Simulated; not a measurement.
# Nb2S4Na2, PBE: a self-consistent calculation at fixed positions

Program: an electronic-structure code (development build), plane waves with its own PAW datasets. The cell is a known structure type with other elements put in, then strained and with its atoms displaced. It was generated, and needn't be a real material.

## Input

Lengths are in Å, energies in eV and positions fractional. Keys for the starting density, mixing and convergence are left out.

```yaml
crystal:
  lattice:
    - [3.565597, -0.004882, -0.025417]
    - [-1.787026, 2.962394, -0.00256]
    - [-0.100179, -0.069487, 13.573036]
  atoms:
    - { symbol: Nb, position: [0.643633, 0.286492, 0.25227] }
    - { symbol: Nb, position: [0.28035, 0.648381, 0.746577] }
    - { symbol: S, position: [0.354375, 0.653975, 0.131189] }
    - { symbol: S, position: [0.638868, 0.257341, 0.63646] }
    - { symbol: S, position: [0.360467, 0.634041, 0.353323] }
    - { symbol: S, position: [0.642857, 0.309661, 0.868349] }
    - { symbol: Na, position: [0.017089, 0.98439, 0.992899] }
    - { symbol: Na, position: [0.018005, 0.005477, 0.497268] }
kpoints:
  mp_grid: { grid: [6, 6, 2], shift: [0.5, 0.5, 0.5] }
magnetization:
  spin_polarized: false
scf:
  occupations: { method: fermi_dirac }
  lower_state_search: "off"
hamiltonian:
  pseudopotentials: { kind: paw }
  xc: pbe
basis:
  ecutwfc: 420
```

## Result

- Free energy: -15694.5576 eV per cell, -1961.8197 eV per atom (its zero depends on the PAW datasets)
- Energy extrapolated to zero smearing: -15694.5533 eV per cell
- Valence electrons: 68
- k-points at the start of the run: 36
- Spin: not polarised

Electrons near each atom are the smooth valence density's integral over a sphere (radii in Å: Nb 1.40, S 1.32, Na 1.40). The spheres may overlap, only waves up to 11 Å⁻¹ are summed, and the values aren't ionic charges.

| Atom | Electrons |
|---|---|
| Nb 1 | 11.43 |
| Nb 2 | 11.33 |
| S 3 | 5.44 |
| S 4 | 5.56 |
| S 5 | 5.63 |
| S 6 | 5.45 |
| Na 7 | 8.46 |
| Na 8 | 8.37 |

Long-wave Fourier components of the smooth valence density, as the integral over the cell of the density times exp(-iG·r), in electrons:

| h k l | d, Å | Re | Im |
|---|---|---|---|
| 0 0 1 | 13.571 | 0.12 | 0.01 |
| 0 0 2 | 6.786 | -8.87 | 0.71 |
| 0 0 3 | 4.524 | 1.80 | 1.33 |
| 0 0 4 | 3.393 | 16.9 | 1.16 |
| 1 -1 0 | 3.058 | -0.33 | -1.10 |
| 1 0 0 | 3.050 | 0.87 | -2.84 |
| 1 -1 -1 | 2.988 | 3.34 | 0.57 |
| 1 0 -1 | 2.987 | -5.66 | -3.14 |
| 1 -1 1 | 2.979 | -3.11 | -2.83 |
| 1 0 1 | 2.965 | 5.74 | 3.11 |
| 0 1 0 | 2.960 | 3.53 | -1.66 |
| 0 1 -1 | 2.898 | 4.57 | 1.78 |
| 0 1 1 | 2.886 | -5.40 | 0.59 |
| 1 0 -2 | 2.801 | 19.1 | -0.74 |

This state isn't known to be the ground state.
